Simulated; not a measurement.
# F24Br2Au4Ca2, PBE: a self-consistent calculation at fixed positions

Program: an electronic-structure code (development build), plane waves with its own PAW datasets. The cell is a stack of two films. It was generated, and needn't be a real material.

## Input

Lengths are in Å, energies in eV and positions fractional. Keys for the starting density, mixing and convergence are left out.

```yaml
crystal:
  lattice:
    - [5.638612, -0.041827, -0.002701]
    - [0.042277, -5.628924, 0.023914]
    - [-0.008291, -0.072615, 17.008192]
  atoms:
    - { symbol: F, position: [0.682969, 0.747877, 0.227437] }
    - { symbol: F, position: [0.173874, 0.9192, 0.436346] }
    - { symbol: F, position: [0.520074, 0.153286, 0.295669] }
    - { symbol: F, position: [0.019662, 0.503197, 0.370188] }
    - { symbol: F, position: [0.073691, 0.067562, 0.270652] }
    - { symbol: F, position: [0.569308, 0.557565, 0.396988] }
    - { symbol: F, position: [0.640643, 0.798331, 0.060565] }
    - { symbol: F, position: [0.123213, 0.192597, 0.096772] }
    - { symbol: F, position: [0.053915, 0.691741, 0.041145] }
    - { symbol: F, position: [0.535898, 0.275181, 0.123318] }
    - { symbol: Br, position: [0.855452, 0.74317, 0.416835] }
    - { symbol: Br, position: [0.358401, 0.941903, 0.242124] }
    - { symbol: Au, position: [0.868828, 0.720109, 0.122446] }
    - { symbol: Au, position: [0.37489, 0.256811, 0.040281] }
    - { symbol: F, position: [0.167166, 0.646046, 0.19818] }
    - { symbol: F, position: [0.653594, 0.011822, 0.463649] }
    - { symbol: Ca, position: [0.164357, 0.67608, 0.602259] }
    - { symbol: Ca, position: [0.661538, 0.096228, 0.821908] }
    - { symbol: F, position: [0.836962, 0.910691, 0.561786] }
    - { symbol: F, position: [0.332539, 0.342059, 0.79048] }
    - { symbol: F, position: [0.790096, 0.164391, 0.69816] }
    - { symbol: F, position: [0.298232, 0.587416, 0.926145] }
    - { symbol: F, position: [0.36081, 0.017876, 0.617426] }
    - { symbol: F, position: [0.853433, 0.443676, 0.849091] }
    - { symbol: F, position: [0.484053, 0.462478, 0.636959] }
    - { symbol: F, position: [0.9832, 0.879093, 0.856986] }
    - { symbol: F, position: [0.025554, 0.626008, 0.720663] }
    - { symbol: F, position: [0.526277, 0.04471, 0.946089] }
    - { symbol: F, position: [0.960397, 0.347015, 0.573101] }
    - { symbol: F, position: [0.469459, 0.759057, 0.796138] }
    - { symbol: Au, position: [0.645485, 0.180526, 0.59905] }
    - { symbol: Au, position: [0.153485, 0.599211, 0.825299] }
kpoints:
  mp_grid: { grid: [3, 3, 1], shift: [0.5, 0.5, 0.5] }
magnetization:
  spin_polarized: false
scf:
  occupations: { method: fermi_dirac }
  lower_state_search: "off"
hamiltonian:
  pseudopotentials: { kind: paw }
  xc: pbe
basis:
  ecutwfc: 420
```

## Result

- Free energy: -81170.3737 eV per cell, -2536.5742 eV per atom (its zero depends on the PAW datasets)
- Energy extrapolated to zero smearing: -81170.1898 eV per cell
- Valence electrons: 278
- k-points at the start of the run: 5
- Spin: not polarised

Electrons near each atom are the smooth valence density's integral over a sphere (radii in Å: F 0.96, Br 1.40, Au 1.40, Ca 1.40). The spheres may overlap, only waves up to 11 Å⁻¹ are summed, and the values aren't ionic charges.

| Atom | Electrons |
|---|---|
| F 1 | 6.64 |
| F 2 | 6.57 |
| F 3 | 6.65 |
| F 4 | 6.64 |
| F 5 | 6.64 |
| F 6 | 6.57 |
| F 7 | 6.85 |
| F 8 | 6.78 |
| F 9 | 6.82 |
| F 10 | 6.87 |
| Br 11 | 6.30 |
| Br 12 | 6.61 |
| Au 13 | 18.86 |
| Au 14 | 18.74 |
| F 15 | 6.62 |
| F 16 | 6.61 |
| Ca 17 | 8.49 |
| Ca 18 | 8.53 |
| F 19 | 6.70 |
| F 20 | 6.75 |
| F 21 | 6.79 |
| F 22 | 6.67 |
| F 23 | 6.74 |
| F 24 | 6.71 |
| F 25 | 6.72 |
| F 26 | 6.72 |
| F 27 | 6.73 |
| F 28 | 6.65 |
| F 29 | 6.67 |
| F 30 | 6.68 |
| Au 31 | 18.40 |
| Au 32 | 18.66 |

Long-wave Fourier components of the smooth valence density, as its integral over the cell times exp(-iG·r), in electrons:

| h k l | d, Å | Re | Im |
|---|---|---|---|
| 0 0 1 | 17.008 | 15.4 | 19.4 |
| 0 0 2 | 8.504 | -2.35 | -26.1 |
| 0 0 3 | 5.669 | -18.0 | -7.07 |
| 1 0 0 | 5.638 | -1.72 | 0.20 |
| 0 1 0 | 5.628 | 0.57 | 12.4 |
| 0 1 1 | 5.357 | -2.79 | -3.95 |
| 1 0 -1 | 5.353 | -6.18 | -21.8 |
| 1 0 1 | 5.350 | 2.03 | -25.0 |
| 0 1 -1 | 5.330 | -28.7 | 23.3 |
| 0 1 2 | 4.712 | -4.88 | -21.9 |
| 1 0 -2 | 4.701 | -25.9 | 0.53 |
| 1 0 2 | 4.697 | 5.79 | 11.3 |
| 0 1 -2 | 4.675 | 30.2 | -0.67 |
| 0 0 4 | 4.252 | -41.2 | -49.8 |

This state isn't known to be the ground state.
